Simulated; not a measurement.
# MgC, PBE: a self-consistent calculation at fixed positions

Program: an electronic-structure code (development build), plane waves with its own PAW datasets. The cell is a known structure type with other elements put in, at an estimated volume. It was generated, and needn't be a real material.

## Input

Lengths are in Å, energies in eV and positions fractional. Keys for the starting density, mixing and convergence are left out.

```yaml
crystal:
  lattice:
    - [0.0, 2.214637, 2.214637]
    - [2.214637, 0.0, 2.214637]
    - [2.214637, 2.214637, 0.0]
  atoms:
    - { symbol: Mg, position: [0.0, 0.0, 0.0] }
    - { symbol: C, position: [0.25, 0.25, 0.25] }
kpoints:
  mp_grid: { grid: [7, 7, 7], shift: [0.0, 0.0, 0.0] }
magnetization:
  spin_polarized: false
scf:
  occupations: { method: fermi_dirac }
  lower_state_search: "off"
hamiltonian:
  pseudopotentials: { kind: paw }
  xc: pbe
basis:
  ecutwfc: 420
```

## Result

- Free energy: -2169.8722 eV per cell, -1084.9361 eV per atom (its zero depends on the PAW datasets)
- Energy extrapolated to zero smearing: -2169.8366 eV per cell
- Valence electrons: 14
- k-points at the start of the run: 20
- Spin: not polarised

Electrons near each atom are the smooth valence density's integral over a sphere (radii in Å: Mg 1.40, C 1.06). The spheres may overlap, only waves up to 11 Å⁻¹ are summed, and the values aren't ionic charges.

| Atom | Electrons |
|---|---|
| Mg 1 | 10.44 |
| C 2 | 3.74 |

Long-wave Fourier components of the smooth valence density, as its integral over the cell times exp(-iG·r), in electrons:

| h k l | d, Å | Re | Im |
|---|---|---|---|
| 0 0 1 | 2.557 | 6.59 | -1.98 |
| 0 1 0 | 2.557 | 6.59 | -1.98 |
| 1 0 0 | 2.557 | 6.59 | -1.98 |
| 1 1 1 | 2.557 | 6.59 | 1.98 |
| 0 1 1 | 2.215 | 4.64 | 0.00 |
| 1 0 1 | 2.215 | 4.64 | 0.00 |
| 1 1 0 | 2.215 | 4.64 | 0.00 |
| 0 1 -1 | 1.566 | 5.31 | 0.00 |
| 1 0 -1 | 1.566 | 5.31 | 0.00 |
| 1 1 2 | 1.566 | 5.31 | 0.00 |
| 1 2 1 | 1.566 | 5.31 | 0.00 |
| 1 -1 0 | 1.566 | 5.31 | 0.00 |
| 2 1 1 | 1.566 | 5.31 | 0.00 |
| 1 1 -1 | 1.335 | 3.99 | -0.24 |

This state isn't known to be the ground state.
